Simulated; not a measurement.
# N2Ti2I2, PBE: a self-consistent calculation at fixed positions

Program: an electronic-structure code (development build), plane waves with its own PAW datasets. The cell is strained, with displaced atoms. It was generated, and needn't be a real material.

## Input

Lengths are in Å, energies in eV and positions fractional. Keys for the starting density, mixing and convergence are left out.

```yaml
crystal:
  lattice:
    - [3.892183, -0.007584, 0.005124]
    - [-0.006764, 3.582419, 0.018837]
    - [0.011643, 0.047991, 8.979966]
  atoms:
    - { symbol: "N", position: [0.976829, 0.981009, 0.974862] }
    - { symbol: "N", position: [0.499955, 0.499333, 0.04532] }
    - { symbol: Ti, position: [0.023427, 0.492745, 0.083312] }
    - { symbol: Ti, position: [0.515531, 0.934293, 0.903067] }
    - { symbol: I, position: [0.994574, 0.954464, 0.311125] }
    - { symbol: I, position: [0.502549, 0.482779, 0.684079] }
kpoints:
  mp_grid: { grid: [5, 5, 2], shift: [0.0, 0.0, 0.5] }
magnetization:
  spin_polarized: false
scf:
  occupations: { method: fermi_dirac }
  lower_state_search: "off"
hamiltonian:
  pseudopotentials: { kind: paw }
  xc: pbe
basis:
  ecutwfc: 420
```

## Result

- Free energy: -20799.2684 eV per cell, -3466.5447 eV per atom (its zero depends on the PAW datasets)
- Energy extrapolated to zero smearing: -20799.2678 eV per cell
- Valence electrons: 68
- k-points at the start of the run: 25
- Spin: not polarised

Electrons near each atom are the smooth valence density's integral over a sphere (radii in Å: N 1.02, Ti 1.40, I 1.40). The spheres may overlap, only waves up to 11 Å⁻¹ are summed, and the values aren't ionic charges.

| Atom | Electrons |
|---|---|
| N 1 | 4.96 |
| N 2 | 4.94 |
| Ti 3 | 11.62 |
| Ti 4 | 11.38 |
| I 5 | 15.18 |
| I 6 | 15.21 |

Long-wave Fourier components of the smooth valence density, as its integral over the cell times exp(-iG·r), in electrons:

| h k l | d, Å | Re | Im |
|---|---|---|---|
| 0 0 1 | 8.980 | 15.8 | -0.03 |
| 0 0 2 | 4.490 | -2.94 | -0.84 |
| 1 0 0 | 3.892 | -0.10 | 0.77 |
| 0 1 0 | 3.582 | -1.11 | 5.44 |
| 1 0 1 | 3.575 | -0.24 | -28.3 |
| 1 0 -1 | 3.568 | 1.67 | 28.2 |
| 0 1 1 | 3.340 | 1.56 | -8.27 |
| 0 1 -1 | 3.315 | -2.31 | 12.2 |
| 0 0 3 | 2.993 | 22.3 | -0.43 |
| 1 0 2 | 2.945 | -0.83 | 4.14 |
| 1 0 -2 | 2.937 | 2.85 | -4.48 |
| 0 1 2 | 2.815 | -6.70 | 27.9 |
| 0 1 -2 | 2.786 | 4.49 | -27.8 |
| 1 -1 0 | 2.641 | 11.8 | 1.18 |

This state isn't known to be the ground state.
